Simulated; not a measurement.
# Ge2BLi3, a composed functional: a self-consistent calculation at fixed positions

Program: an electronic-structure code (development build), plane waves with its own PAW datasets. The cell is a crystal's, with a point defect. It was generated, and needn't be a real material.

## Input

Lengths are in Å, energies in eV and positions fractional. Keys for the starting density, mixing and convergence are left out.

```yaml
crystal:
  lattice:
    - [4.391885, 0.089489, -0.00735]
    - [-2.118442, 3.925316, 0.012405]
    - [-2.180172, 1.29241, 6.256885]
  atoms:
    - { symbol: Ge, position: [0.398818, 0.594492, 0.225125] }
    - { symbol: Ge, position: [0.260555, 0.724599, 0.795954] }
    - { symbol: B, position: [0.122413, 0.886656, 0.371595] }
    - { symbol: Li, position: [0.839787, 0.16388, 0.516131] }
    - { symbol: Li, position: [0.704245, 0.278744, 0.114476] }
    - { symbol: Li, position: [0.516778, 0.442608, 0.628824] }
kpoints:
  mp_grid: { grid: [5, 5, 3], shift: [0.0, 0.0, 0.5] }
magnetization:
  spin_polarized: false
scf:
  occupations: { method: fermi_dirac }
  lower_state_search: "off"
hamiltonian:
  pseudopotentials: { kind: paw }
  xc:
    exchange: { pbe: { weight: 1.0, kappa: 0.456, mu: 0.1525 } }
    correlation: pbe
basis:
  ecutwfc: 420
```

## Result

- Free energy: -9274.8994 eV per cell, -1545.8166 eV per atom (its zero depends on the PAW datasets)
- Energy extrapolated to zero smearing: -9274.8549 eV per cell
- Valence electrons: 40
- k-points at the start of the run: 38
- Spin: not polarised

Electrons near each atom are the smooth valence density's integral over a sphere (radii in Å: Ge 1.40, B 1.15, Li 1.40). The spheres may overlap, only waves up to 11 Å⁻¹ are summed, and the values aren't ionic charges.

| Atom | Electrons |
|---|---|
| Ge 1 | 12.71 |
| Ge 2 | 12.65 |
| B 3 | 2.12 |
| Li 4 | 2.61 |
| Li 5 | 2.63 |
| Li 6 | 2.73 |

Long-wave Fourier components of the smooth valence density, as its integral over the cell times exp(-iG·r), in electrons:

| h k l | d, Å | Re | Im |
|---|---|---|---|
| 0 0 1 | 6.250 | 1.49 | -1.66 |
| 0 1 0 | 3.878 | -10.7 | 13.5 |
| 1 0 0 | 3.825 | -9.71 | -14.6 |
| 1 -1 -1 | 3.707 | -10.5 | 12.8 |
| 0 1 1 | 3.660 | -6.73 | 9.03 |
| 1 0 -1 | 3.608 | -6.46 | -9.48 |
| 1 -1 0 | 3.498 | -7.33 | 10.6 |
| 0 0 2 | 3.125 | -15.7 | -0.32 |
| 0 1 -1 | 3.022 | 1.46 | -1.18 |
| 1 0 1 | 3.000 | 1.72 | 2.15 |
| 1 -1 -2 | 2.949 | 2.17 | -3.03 |
| 0 1 2 | 2.732 | 2.73 | -9.92 |
| 1 0 -2 | 2.707 | 2.30 | 9.63 |
| 1 -1 1 | 2.655 | 2.13 | -8.31 |

This state isn't known to be the ground state.
